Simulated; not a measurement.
# Sb4Pd4, LDA: a self-consistent calculation at fixed positions

Program: an electronic-structure code (development build), plane waves with its own PAW datasets. The cell is a known structure type with other elements put in, then strained and with its atoms displaced. It was generated, and needn't be a real material.

## Input

Lengths are in Å, energies in eV and positions fractional. Keys for the starting density, mixing and convergence are left out.

```yaml
crystal:
  lattice:
    - [5.27357, -0.00719, -7.4e-05]
    - [-0.005862, 4.314424, 0.008495]
    - [-0.000112, 0.015796, 7.999425]
  atoms:
    - { symbol: Sb, position: [0.237213, 0.489234, 0.170596] }
    - { symbol: Sb, position: [0.754704, 0.490522, 0.876791] }
    - { symbol: Pd, position: [0.217702, 0.063074, 0.40941] }
    - { symbol: Pd, position: [0.774518, 0.05794, 0.630274] }
    - { symbol: Sb, position: [0.244637, 0.029641, 0.753535] }
    - { symbol: Sb, position: [0.771358, 0.022071, 0.210223] }
    - { symbol: Pd, position: [0.934939, 0.46575, 0.435788] }
    - { symbol: Pd, position: [0.473118, 0.483169, 0.501932] }
kpoints:
  mp_grid: { grid: [4, 4, 3], shift: [0.0, 0.5, 0.0] }
magnetization:
  spin_polarized: false
scf:
  occupations: { method: fermi_dirac }
  lower_state_search: "off"
hamiltonian:
  pseudopotentials: { kind: paw }
  xc: lda
basis:
  ecutwfc: 420
```

## Result

- Free energy: -52720.2882 eV per cell, -6590.0360 eV per atom (its zero depends on the PAW datasets)
- Energy extrapolated to zero smearing: -52720.1882 eV per cell
- Valence electrons: 132
- k-points at the start of the run: 24
- Spin: not polarised

Electrons near each atom are the smooth valence density's integral over a sphere (radii in Å: Sb 1.40, Pd 1.40). The spheres may overlap, only waves up to 11 Å⁻¹ are summed, and the values aren't ionic charges.

| Atom | Electrons |
|---|---|
| Sb 1 | 13.03 |
| Sb 2 | 12.92 |
| Pd 3 | 17.64 |
| Pd 4 | 17.35 |
| Sb 5 | 12.96 |
| Sb 6 | 12.95 |
| Pd 7 | 17.62 |
| Pd 8 | 17.40 |

Long-wave Fourier components of the smooth valence density, as its integral over the cell times exp(-iG·r), in electrons:

| h k l | d, Å | Re | Im |
|---|---|---|---|
| 0 0 1 | 7.999 | -38.0 | -5.20 |
| 1 0 0 | 5.274 | 7.82 | 3.61 |
| 1 0 -1 | 4.403 | 10.6 | 11.5 |
| 1 0 1 | 4.403 | -12.4 | -2.48 |
| 0 1 0 | 4.314 | -1.95 | -20.4 |
| 0 0 2 | 4.000 | 2.68 | 5.53 |
| 0 1 1 | 3.804 | -3.24 | 20.4 |
| 0 1 -1 | 3.791 | -3.09 | 0.99 |
| 1 -1 0 | 3.344 | 5.75 | 0.60 |
| 1 1 0 | 3.335 | 5.74 | -5.69 |
| 1 0 -2 | 3.187 | -12.3 | -5.92 |
| 1 0 2 | 3.187 | 1.89 | 9.63 |
| 1 -1 -1 | 3.088 | -22.8 | 0.78 |
| 1 -1 1 | 3.082 | 11.3 | 2.44 |

This state isn't known to be the ground state.
